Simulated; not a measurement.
# In3As3LaMoO3, PBE: a self-consistent calculation at fixed positions

Program: an electronic-structure code (development build), plane waves with its own PAW datasets. The cell is a stack of two films. It was generated, and needn't be a real material.

## Input

Lengths are in Å, energies in eV and positions fractional. Keys for the starting density, mixing and convergence are left out.

```yaml
crystal:
  lattice:
    - [4.31147, -0.000512, 0.00011]
    - [-0.000512, 4.312073, 0.000126]
    - [0.000383, 0.000438, 14.976648]
  atoms:
    - { symbol: In, position: [0.570797, 0.19337, 0.168726] }
    - { symbol: In, position: [0.089799, 0.719213, 0.393623] }
    - { symbol: In, position: [0.59102, 0.220926, 0.617623] }
    - { symbol: As, position: [0.589144, 0.714094, 0.055464] }
    - { symbol: As, position: [0.06328, 0.215547, 0.273751] }
    - { symbol: As, position: [0.551785, 0.732438, 0.489366] }
    - { symbol: La, position: [0.724038, 0.200902, 0.897057] }
    - { symbol: Mo, position: [0.222163, 0.721215, 0.762085] }
    - { symbol: O, position: [0.704316, 0.667613, 0.761689] }
    - { symbol: O, position: [0.254644, 0.177312, 0.766185] }
    - { symbol: O, position: [0.264485, 0.654154, 0.914536] }
kpoints:
  mp_grid: { grid: [4, 4, 2], shift: [0.0, 0.0, 0.5] }
magnetization:
  spin_polarized: false
scf:
  occupations: { method: fermi_dirac, width: 0.0489 }
  lower_state_search: "off"
hamiltonian:
  pseudopotentials: { kind: paw }
  xc: pbe
basis:
  ecutwfc: 420
```

## Result

- Free energy: -44270.0162 eV per cell, -4024.5469 eV per atom (its zero depends on the PAW datasets)
- Energy extrapolated to zero smearing: -44269.9776 eV per cell
- Valence electrons: 127
- k-points at the start of the run: 16
- Spin: not polarised

Electrons near each atom are the smooth valence density's integral over a sphere (radii in Å: In 1.40, As 1.40, La 1.40, Mo 1.40, O 0.95). The spheres may overlap, only waves up to 11 Å⁻¹ are summed, and the values aren't ionic charges.

| Atom | Electrons |
|---|---|
| In 1 | 11.44 |
| In 2 | 11.47 |
| In 3 | 11.27 |
| As 4 | 13.88 |
| As 5 | 13.99 |
| As 6 | 14.05 |
| La 7 | 8.01 |
| Mo 8 | 12.46 |
| O 9 | 5.56 |
| O 10 | 5.59 |
| O 11 | 5.44 |

Long-wave Fourier components of the smooth valence density, as its integral over the cell times exp(-iG·r), in electrons:

| h k l | d, Å | Re | Im |
|---|---|---|---|
| 0 0 1 | 14.977 | -0.63 | 3.75 |
| 0 0 2 | 7.488 | -9.53 | 4.37 |
| 0 0 3 | 4.992 | -8.45 | -11.8 |
| 0 1 0 | 4.312 | -1.45 | 11.3 |
| 1 0 0 | 4.311 | -20.7 | 0.74 |
| 0 1 1 | 4.144 | -11.8 | -8.75 |
| 0 1 -1 | 4.144 | 9.80 | 0.50 |
| 1 0 1 | 4.143 | -1.84 | -5.97 |
| 1 0 -1 | 4.143 | -9.16 | 14.7 |
| 0 0 4 | 3.744 | 12.6 | -3.51 |
| 0 1 2 | 3.737 | -21.6 | 23.0 |
| 0 1 -2 | 3.737 | 8.73 | 32.6 |
| 1 0 2 | 3.736 | -5.16 | 46.2 |
| 1 0 -2 | 3.736 | -41.8 | -10.1 |

This state isn't known to be the ground state.
